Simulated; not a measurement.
# Ba2LuGe2, r2SCANh: a self-consistent calculation at fixed positions

Program: an electronic-structure code (development build), plane waves with its own PAW datasets. The cell is a known structure type with other elements put in, at an estimated volume. It was generated, and needn't be a real material.

## Input

Lengths are in Å, energies in eV and positions fractional. Keys for the starting density, mixing and convergence are left out.

```yaml
crystal:
  lattice:
    - [4.840877, 0.0, 0.0]
    - [-2.420439, 4.192327, 0.0]
    - [0.0, 0.0, 7.697693]
  atoms:
    - { symbol: Ba, position: [0.3333, 0.6667, 0.6415] }
    - { symbol: Ba, position: [0.6667, 0.3333, 0.3585] }
    - { symbol: Lu, position: [0.0, 0.0, 0.0] }
    - { symbol: Ge, position: [0.3333, 0.6667, 0.25137] }
    - { symbol: Ge, position: [0.6667, 0.3333, 0.74863] }
kpoints:
  mp_grid: { grid: [3, 3, 1], shift: [0, 0, 0] }
magnetization:
  spin_polarized: false
scf:
  occupations: { method: fermi_dirac, width: 0.012 }
hamiltonian:
  pseudopotentials: { kind: paw }
  xc: r2scanh
basis:
  ecutwfc: 500
```

## Result

The hybrid ran on the mesh above. Its free energy and density were then corrected to a 4×4×3 mesh, by adding the change that an r2SCAN run showed between the two meshes.

- Free energy: -35275.6689 eV per cell, -7055.1338 eV per atom (its zero depends on the PAW datasets)
- Valence electrons: 73
- k-points at the start of the run: 4
- Spin: not polarised

Electrons near each atom are the smooth valence density's integral over a sphere (radii in Å: Ba 1.40, Lu 1.40, Ge 1.40). The spheres may overlap, only waves up to 11 Å⁻¹ are summed, and the values aren't ionic charges.

| Atom | Electrons |
|---|---|
| Ba 1 | 7.50 |
| Ba 2 | 7.50 |
| Lu 3 | 22.52 |
| Ge 4 | 13.05 |
| Ge 5 | 13.05 |

Long-wave Fourier components of the smooth valence density, as its integral over the cell times exp(-iG·r), in electrons:

| h k l | d, Å | Re | Im |
|---|---|---|---|
| 0 0 1 | 7.698 | 12.6 | 0.00 |
| 0 1 0 | 4.192 | 2.98 | 0.00 |
| 1 0 0 | 4.192 | 2.98 | 0.00 |
| 1 -1 0 | 4.192 | 2.94 | 0.00 |
| 0 0 2 | 3.849 | -5.10 | 0.00 |
| 0 1 1 | 3.682 | 34.6 | 0.00 |
| 0 1 -1 | 3.682 | 9.48 | 0.00 |
| 1 0 1 | 3.682 | 9.48 | 0.00 |
| 1 0 -1 | 3.682 | 34.6 | 0.00 |
| 1 -1 1 | 3.682 | 34.6 | 0.00 |
| 1 -1 -1 | 3.682 | 9.43 | 0.00 |
| 0 1 2 | 2.835 | 31.2 | 0.00 |
| 0 1 -2 | 2.835 | 21.6 | 0.00 |
| 1 0 2 | 2.835 | 21.6 | 0.00 |

This state isn't known to be the ground state.
